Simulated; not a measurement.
# Zr2Ti2As2, PBE: a self-consistent calculation at fixed positions

Program: an electronic-structure code (development build), plane waves with its own PAW datasets. The cell is strained, with displaced atoms. It was generated, and needn't be a real material.

## Input

Lengths are in Å, energies in eV and positions fractional. Keys for the starting density, mixing and convergence are left out.

```yaml
crystal:
  lattice:
    - [0.000374, 3.804218, -0.000145]
    - [3.803339, 0.000374, 0.000557]
    - [1.90077, 1.902578, -7.421028]
  atoms:
    - { symbol: Zr, position: [0.38052, 0.309097, 0.350155] }
    - { symbol: Zr, position: [0.692337, 0.768186, 0.607294] }
    - { symbol: Ti, position: [0.532312, 0.998709, 0.979406] }
    - { symbol: Ti, position: [0.999943, 0.422488, 0.991289] }
    - { symbol: As, position: [0.151821, 0.204225, 0.731804] }
    - { symbol: As, position: [0.939551, 0.858805, 0.255298] }
kpoints:
  mp_grid: { grid: [5, 5, 3], shift: [0.0, 0.0, 0.0] }
magnetization:
  spin_polarized: false
scf:
  occupations: { method: fermi_dirac }
  lower_state_search: "off"
hamiltonian:
  pseudopotentials: { kind: paw }
  xc: pbe
basis:
  ecutwfc: 420
```

## Result

- Free energy: -23083.8736 eV per cell, -3847.3123 eV per atom (its zero depends on the PAW datasets)
- Energy extrapolated to zero smearing: -23083.8023 eV per cell
- Valence electrons: 78
- k-points at the start of the run: 38
- Spin: not polarised

Electrons near each atom are the smooth valence density's integral over a sphere (radii in Å: Zr 1.40, Ti 1.40, As 1.40). The spheres may overlap, only waves up to 11 Å⁻¹ are summed, and the values aren't ionic charges.

| Atom | Electrons |
|---|---|
| Zr 1 | 10.11 |
| Zr 2 | 10.10 |
| Ti 3 | 11.13 |
| Ti 4 | 11.26 |
| As 5 | 14.49 |
| As 6 | 14.48 |

Long-wave Fourier components of the smooth valence density, as its integral over the cell times exp(-iG·r), in electrons:

| h k l | d, Å | Re | Im |
|---|---|---|---|
| 0 0 1 | 7.421 | 5.31 | -0.01 |
| 0 0 2 | 3.711 | -6.24 | 1.15 |
| 1 0 1 | 3.685 | 9.14 | -1.70 |
| 1 0 0 | 3.685 | 9.24 | -1.47 |
| 0 1 0 | 3.685 | 9.51 | -5.61 |
| 0 1 1 | 3.684 | 10.9 | -5.29 |
| 1 0 2 | 3.016 | -7.13 | 4.41 |
| 0 1 -1 | 3.016 | -8.54 | -3.22 |
| 1 0 -1 | 3.016 | -1.62 | 2.24 |
| 0 1 2 | 3.015 | 0.96 | -0.57 |
| 1 1 1 | 2.690 | 14.2 | -14.5 |
| 1 -1 0 | 2.689 | 13.9 | 3.18 |
| 1 1 0 | 2.529 | -20.8 | 2.93 |
| 1 1 2 | 2.529 | -16.6 | -3.05 |

This state isn't known to be the ground state.
